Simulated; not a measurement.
# N10K2B2C2, a composed functional: a self-consistent calculation at fixed positions

Program: an electronic-structure code (development build), plane waves with its own PAW datasets. The cell is a known structure type with other elements put in, at an estimated volume. It was generated, and needn't be a real material.

## Input

Lengths are in Å, energies in eV and positions fractional. Keys for the starting density, mixing and convergence are left out.

```yaml
crystal:
  lattice:
    - [4.815909, 0.0, 0.0]
    - [-2.407954, 4.1707, 0.0]
    - [0.0, 0.0, 9.300665]
  atoms:
    - { symbol: "N", position: [0.3333, 0.6667, 0.447] }
    - { symbol: "N", position: [0.6666, 0.3333, 0.947] }
    - { symbol: "N", position: [0.3333, 0.6667, 0.053] }
    - { symbol: "N", position: [0.6667, 0.3334, 0.553] }
    - { symbol: K, position: [0.0, 0.0, 0.0] }
    - { symbol: K, position: [0.0, 0.0, 0.5] }
    - { symbol: B, position: [0.3333, 0.6667, 0.25] }
    - { symbol: B, position: [0.6666, 0.3333, 0.75] }
    - { symbol: "N", position: [0.812, 0.624, 0.25] }
    - { symbol: "N", position: [0.188, 0.812, 0.75] }
    - { symbol: "N", position: [0.376, 0.188, 0.25] }
    - { symbol: "N", position: [0.188, 0.376, 0.75] }
    - { symbol: "N", position: [0.812, 0.188, 0.25] }
    - { symbol: "N", position: [0.624, 0.812, 0.75] }
    - { symbol: C, position: [0.6667, 0.3333, 0.25] }
    - { symbol: C, position: [0.3334, 0.6667, 0.75] }
kpoints:
  mp_grid: { grid: [4, 4, 2], shift: [0.0, 0.0, 0.5] }
magnetization:
  spin_polarized: false
scf:
  occupations: { method: fermi_dirac, width: 0.0129 }
  lower_state_search: "off"
hamiltonian:
  pseudopotentials: { kind: paw }
  xc: { exchange: { b88: 0.16, slater: 0.84 }, correlation: lda }
basis:
  ecutwfc: 420
```

## Result

- Free energy: -7540.9803 eV per cell, -471.3113 eV per atom (its zero depends on the PAW datasets)
- Energy extrapolated to zero smearing: -7540.9720 eV per cell
- Valence electrons: 82
- k-points at the start of the run: 16
- Spin: not polarised

Electrons near each atom are the smooth valence density's integral over a sphere (radii in Å: N 1.02, K 1.40, B 1.15, C 1.06). The spheres may overlap, only waves up to 11 Å⁻¹ are summed, and the values aren't ionic charges.

| Atom | Electrons |
|---|---|
| N 1 | 4.27 |
| N 2 | 4.27 |
| N 3 | 4.27 |
| N 4 | 4.27 |
| K 5 | 7.93 |
| K 6 | 7.93 |
| B 7 | 2.27 |
| B 8 | 2.27 |
| N 9 | 5.10 |
| N 10 | 5.10 |
| N 11 | 5.10 |
| N 12 | 5.10 |
| N 13 | 5.10 |
| N 14 | 5.10 |
| C 15 | 6.54 |
| C 16 | 6.54 |

Long-wave Fourier components of the smooth valence density, as its integral over the cell times exp(-iG·r), in electrons:

| h k l | d, Å | Re | Im |
|---|---|---|---|
| 0 0 2 | 4.650 | -8.31 | 0.00 |
| 0 1 0 | 4.171 | 0.89 | 0.00 |
| 1 0 0 | 4.171 | 0.89 | 0.00 |
| 1 -1 0 | 4.171 | 0.88 | 0.00 |
| 0 1 1 | 3.806 | -6.43 | 0.00 |
| 0 1 -1 | 3.806 | 6.44 | 0.00 |
| 1 0 1 | 3.806 | 6.43 | 0.00 |
| 1 0 -1 | 3.806 | -6.44 | 0.00 |
| 1 -1 1 | 3.806 | -6.44 | 0.00 |
| 1 -1 -1 | 3.806 | 6.44 | 0.00 |
| 0 1 2 | 3.105 | 8.11 | 0.00 |
| 0 1 -2 | 3.105 | 8.11 | 0.00 |
| 1 0 2 | 3.105 | 8.11 | 0.00 |
| 1 0 -2 | 3.105 | 8.11 | 0.00 |

This state isn't known to be the ground state.
